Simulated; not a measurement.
# CoKF3, HSE06: a self-consistent calculation at fixed positions

Program: an electronic-structure code (development build), plane waves with its own PAW datasets. The cell is a known structure type with other elements put in, at an estimated volume. It was generated, and needn't be a real material.

## Input

Lengths are in Å, energies in eV and positions fractional. Keys for the starting density, mixing and convergence are left out.

```yaml
crystal:
  lattice:
    - [4.100914, 0.0, 0.0]
    - [0.0, 4.100914, 0.0]
    - [0.0, 0.0, 4.100914]
  atoms:
    - { symbol: Co, position: [0.0, 0.0, 0.0], spin: 3.0 }
    - { symbol: K, position: [0.5, 0.5, 0.5], spin: 0.0 }
    - { symbol: F, position: [0.5, 0.0, 0.0], spin: 0.0 }
    - { symbol: F, position: [0.0, 0.5, 0.0], spin: 0.0 }
    - { symbol: F, position: [0.0, 0.0, 0.5], spin: 0.0 }
kpoints:
  mp_grid: { grid: [5, 5, 5], shift: [0, 0, 0] }
magnetization:
  spin_polarized: true
scf:
  occupations: { method: fermi_dirac }
hamiltonian:
  pseudopotentials: { kind: paw }
  xc: hse06
basis:
  ecutwfc: 420
```

## Result

- Free energy: -9092.1472 eV per cell, -1818.4294 eV per atom (its zero depends on the PAW datasets)
- Energy extrapolated to zero smearing: -9092.1472 eV per cell
- Valence electrons: 47
- k-points at the start of the run: 10
- Spin: collinear
- Total spin moment of the cell: about 3.0 μB

Electrons near each atom are the smooth valence density's integral over a sphere (radii in Å: Co 1.39, K 1.40, F 0.96). The spheres may overlap, only waves up to 11 Å⁻¹ are summed, and the values aren't ionic charges. The spin moments are the program's own, from other spheres that don't overlap.

| Atom | Electrons | Spin moment, μB |
|---|---|---|
| Co 1 | 16.33 | 2.67 |
| K 2 | 7.81 | 0.00 |
| F 3 | 6.76 | 0.06 |
| F 4 | 6.76 | 0.06 |
| F 5 | 6.76 | 0.06 |

Long-wave Fourier components of the smooth valence density, as its integral over the cell times exp(-iG·r), in electrons:

| h k l | d, Å | Re | Im |
|---|---|---|---|
| 0 0 1 | 4.101 | 13.9 | 0.00 |
| 0 1 0 | 4.101 | 13.9 | 0.00 |
| 1 0 0 | 4.101 | 13.9 | 0.00 |
| 0 1 1 | 2.900 | 11.7 | 0.00 |
| 0 1 -1 | 2.900 | 11.6 | 0.00 |
| 1 0 1 | 2.900 | 11.6 | 0.00 |
| 1 0 -1 | 2.900 | 11.7 | 0.00 |
| 1 1 0 | 2.900 | 11.6 | 0.00 |
| 1 -1 0 | 2.900 | 11.7 | 0.00 |
| 1 1 1 | 2.368 | -7.16 | 0.00 |
| 1 1 -1 | 2.368 | -7.16 | 0.00 |
| 1 -1 1 | 2.368 | -7.16 | 0.00 |
| 1 -1 -1 | 2.368 | -7.12 | 0.00 |
| 0 0 2 | 2.050 | 25.3 | 0.00 |

This state isn't known to be the ground state. A hybrid can settle in a wrong state on a partly filled d or f shell, so these values are doubtful.
